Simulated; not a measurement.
# Mn2Br6Cs2, PBEsol: a self-consistent calculation at fixed positions

Program: an electronic-structure code (development build), plane waves with its own PAW datasets. The cell is a known structure type with other elements put in, then strained and with its atoms displaced. It was generated, and needn't be a real material.

## Input

Lengths are in Å, energies in eV and positions fractional. Keys for the starting density, mixing and convergence are left out.

```yaml
crystal:
  lattice:
    - [3.796308, 6.731278, 0.030277]
    - [-3.699681, 6.675491, -0.06097]
    - [0.076643, -0.014884, 6.642328]
  atoms:
    - { symbol: Mn, position: [0.975324, 0.007122, 0.012151] }
    - { symbol: Mn, position: [0.004525, 0.998946, 0.504861] }
    - { symbol: Br, position: [0.178749, 0.171179, 0.266729] }
    - { symbol: Br, position: [0.819101, 0.344718, 0.759954] }
    - { symbol: Br, position: [0.662371, 0.154592, 0.251572] }
    - { symbol: Br, position: [0.816734, 0.858588, 0.739894] }
    - { symbol: Br, position: [0.137192, 0.683254, 0.242181] }
    - { symbol: Br, position: [0.327836, 0.860251, 0.738562] }
    - { symbol: Cs, position: [0.324275, 0.33668, 0.759799] }
    - { symbol: Cs, position: [0.65468, 0.680841, 0.238329] }
kpoints:
  mp_grid: { grid: [3, 3, 3], shift: [0.0, 0.5, 0.0] }
magnetization:
  spin_polarized: false
scf:
  occupations: { method: fermi_dirac }
  lower_state_search: "off"
hamiltonian:
  pseudopotentials: { kind: paw }
  xc: pbesol
basis:
  ecutwfc: 420
```

## Result

- Free energy: -35333.8039 eV per cell, -3533.3804 eV per atom (its zero depends on the PAW datasets)
- Energy extrapolated to zero smearing: -35333.5333 eV per cell
- Valence electrons: 90
- k-points at the start of the run: 14
- Spin: not polarised

Electrons near each atom are the smooth valence density's integral over a sphere (radii in Å: Mn 1.40, Br 1.40, Cs 1.40). The spheres may overlap, only waves up to 11 Å⁻¹ are summed, and the values aren't ionic charges.

| Atom | Electrons |
|---|---|
| Mn 1 | 13.93 |
| Mn 2 | 13.93 |
| Br 3 | 6.00 |
| Br 4 | 6.01 |
| Br 5 | 6.03 |
| Br 6 | 6.02 |
| Br 7 | 6.03 |
| Br 8 | 6.01 |
| Cs 9 | 6.67 |
| Cs 10 | 6.67 |

Long-wave Fourier components of the smooth valence density, as the integral over the cell of the density times exp(-iG·r), in electrons:

| h k l | d, Å | Re | Im |
|---|---|---|---|
| 1 1 0 | 6.703 | 24.2 | 1.76 |
| 0 0 1 | 6.641 | 0.08 | -0.61 |
| 1 0 0 | 6.583 | 25.6 | 2.00 |
| 0 1 0 | 6.500 | 28.7 | -0.64 |
| 1 1 -1 | 4.729 | 0.02 | 1.71 |
| 1 0 1 | 4.719 | 0.62 | 1.96 |
| 1 1 1 | 4.706 | 0.14 | 2.29 |
| 0 1 -1 | 4.700 | -3.59 | 0.13 |
| 1 0 -1 | 4.632 | -1.45 | 3.81 |
| 0 1 1 | 4.593 | 0.83 | -1.39 |
| 2 1 0 | 3.863 | 23.4 | 5.14 |
| 1 2 0 | 3.813 | 23.7 | 1.48 |
| 1 -1 0 | 3.747 | 23.5 | 1.36 |
| 2 2 0 | 3.351 | 6.80 | 2.21 |

This state isn't known to be the ground state. Spin polarisation was switched off, and a magnetic state may lie much lower.
